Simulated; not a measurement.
# P, a composed functional: a self-consistent calculation at fixed positions

Program: an electronic-structure code (development build), plane waves with its own PAW datasets. The system is an isolated atom, molecule or cluster in a periodic box.

## Input

Lengths are in Å, energies in eV and positions fractional. Keys for the starting density, mixing and convergence are left out.

```yaml
crystal:
  lattice:
    - [10.200888, 0.0, 0.0]
    - [0.0, 10.200888, 0.0]
    - [0.0, 0.0, 10.200888]
  atoms:
    - { symbol: P, position: [0.5, 0.5, 0.5], spin: 3.0 }
kpoints:
  mp_grid: { grid: [1, 1, 1], shift: [0, 0, 0] }
magnetization:
  spin_polarized: true
scf:
  occupations: { method: fermi_dirac }
hamiltonian:
  pseudopotentials: { kind: paw }
  xc:
    exchange: pbe
    correlation: pbe
    exx: { coeff: 0.297, omega: 0.207 }
basis:
  ecutwfc: 420
```

## Result

- Free energy: -752.8951 eV per cell, -752.8951 eV per atom (its zero depends on the PAW datasets)
- Valence electrons: 5
- k-points at the start of the run: 1
- Spin: collinear
- Total spin moment of the cell: about 3.0 μB

Electrons near each atom are the smooth valence density's integral over a sphere (radii in Å: P 1.39). The spheres may overlap, only waves up to 11 Å⁻¹ are summed, and the values aren't ionic charges. The spin moments are the program's own, from other spheres that don't overlap.

| Atom | Electrons | Spin moment, μB |
|---|---|---|
| P 1 | 3.74 | 3.00 |

Long-wave Fourier components of the smooth valence density, as its integral over the cell times exp(-iG·r), in electrons:

| h k l | d, Å | Re | Im |
|---|---|---|---|
| 0 0 1 | 10.201 | -4.53 | 0.00 |
| 0 1 0 | 10.201 | -4.53 | 0.00 |
| 1 0 0 | 10.201 | -4.53 | 0.00 |
| 0 1 1 | 7.213 | 4.12 | 0.00 |
| 0 1 -1 | 7.213 | 4.12 | 0.00 |
| 1 0 1 | 7.213 | 4.12 | 0.00 |
| 1 0 -1 | 7.213 | 4.12 | 0.00 |
| 1 1 0 | 7.213 | 4.12 | 0.00 |
| 1 -1 0 | 7.213 | 4.12 | 0.00 |
| 1 1 1 | 5.889 | -3.74 | 0.00 |
| 1 1 -1 | 5.889 | -3.74 | 0.00 |
| 1 -1 1 | 5.889 | -3.74 | 0.00 |
| 1 -1 -1 | 5.889 | -3.74 | 0.00 |
| 0 0 2 | 5.100 | 3.40 | 0.00 |

This state isn't known to be the ground state.
